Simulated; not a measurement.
# Sc6Ag6Sn6, PBE: a self-consistent calculation at fixed positions

Program: an electronic-structure code (development build), plane waves with its own PAW datasets. The cell is a slab in vacuum. It was generated, and needn't be a real material.

## Input

Lengths are in Å, energies in eV and positions fractional. Keys for the starting density, mixing and convergence are left out.

```yaml
crystal:
  lattice:
    - [7.092809, 0.0, 0.0]
    - [0.02405, 4.265993, 0.0]
    - [0.0, 0.0, 27.66061518]
  atoms:
    - { symbol: Sc, position: [0.779837, 0.492042, 0.43621302] }
    - { symbol: Sc, position: [0.284164, 0.495175, 0.65191405] }
    - { symbol: Sc, position: [0.264811, 0.475347, 0.40720743] }
    - { symbol: Sc, position: [0.812692, 0.49588, 0.63035009] }
    - { symbol: Sc, position: [0.623284, 0.513584, 0.30729613] }
    - { symbol: Sc, position: [0.13109, 0.5119, 0.53502743] }
    - { symbol: Ag, position: [0.933496, 0.977224, 0.36437602] }
    - { symbol: Ag, position: [0.44422, 0.01551, 0.58340871] }
    - { symbol: Ag, position: [0.446279, 0.992012, 0.47523568] }
    - { symbol: Ag, position: [0.952539, 0.052441, 0.69270387] }
    - { symbol: Ag, position: [0.301283, 0.040809, 0.30902465] }
    - { symbol: Ag, position: [0.82018, 0.001776, 0.52649127] }
    - { symbol: Sn, position: [0.085898, 0.963798, 0.45735194] }
    - { symbol: Sn, position: [0.594829, 0.982523, 0.67532954] }
    - { symbol: Sn, position: [0.572209, 0.046123, 0.3815887] }
    - { symbol: Sn, position: [0.08343, 0.057406, 0.60590948] }
    - { symbol: Sn, position: [0.058156, 0.520329, 0.31323162] }
    - { symbol: Sn, position: [0.575318, 0.502369, 0.52647313] }
kpoints:
  mp_grid: { grid: [3, 4, 1], shift: [0.5, 0.0, 0.0] }
magnetization:
  spin_polarized: false
scf:
  occupations: { method: gaussian, width: 0.0377 }
  lower_state_search: "off"
hamiltonian:
  pseudopotentials: { kind: paw }
  xc: pbe
efield:
  axis: 3
  dipole_correction: true
basis:
  ecutwfc: 420
```

## Result

- Free energy: -94505.3961 eV per cell, -5250.2998 eV per atom (its zero depends on the PAW datasets)
- Energy extrapolated to zero smearing: -94505.3914 eV per cell
- Valence electrons: 264
- k-points at the start of the run: 7
- Spin: not polarised

Electrons near each atom are the smooth valence density's integral over a sphere (radii in Å: Sc 1.40, Ag 1.40, Sn 1.40). The spheres may overlap, only waves up to 11 Å⁻¹ are summed, and the values aren't ionic charges.

| Atom | Electrons |
|---|---|
| Sc 1 | 9.47 |
| Sc 2 | 9.45 |
| Sc 3 | 9.51 |
| Sc 4 | 9.54 |
| Sc 5 | 9.33 |
| Sc 6 | 9.49 |
| Ag 7 | 18.26 |
| Ag 8 | 18.22 |
| Ag 9 | 18.27 |
| Ag 10 | 18.15 |
| Ag 11 | 18.10 |
| Ag 12 | 18.21 |
| Sn 13 | 12.58 |
| Sn 14 | 12.38 |
| Sn 15 | 12.52 |
| Sn 16 | 12.65 |
| Sn 17 | 12.38 |
| Sn 18 | 12.46 |

Long-wave Fourier components of the smooth valence density, as its integral over the cell times exp(-iG·r), in electrons:

| h k l | d, Å | Re | Im |
|---|---|---|---|
| 0 0 1 | 27.661 | -187 | -8.33 |
| 0 0 2 | 13.830 | 34.7 | 3.10 |
| 0 0 3 | 9.220 | 50.0 | 9.95 |
| 1 0 0 | 7.093 | 4.57 | -0.34 |
| 0 0 4 | 6.915 | -22.2 | -14.5 |
| 1 0 1 | 6.870 | -10.5 | 0.52 |
| 1 0 -1 | 6.870 | 16.6 | -4.38 |
| 1 0 2 | 6.311 | -10.3 | 8.74 |
| 1 0 -2 | 6.311 | -22.7 | 2.29 |
| 1 0 3 | 5.622 | 31.9 | -16.3 |
| 1 0 -3 | 5.622 | 7.75 | 4.98 |
| 0 0 5 | 5.532 | -37.4 | 6.40 |
| 1 0 4 | 4.951 | -22.7 | 11.0 |
| 1 0 -4 | 4.951 | 3.49 | -4.09 |

This state isn't known to be the ground state.
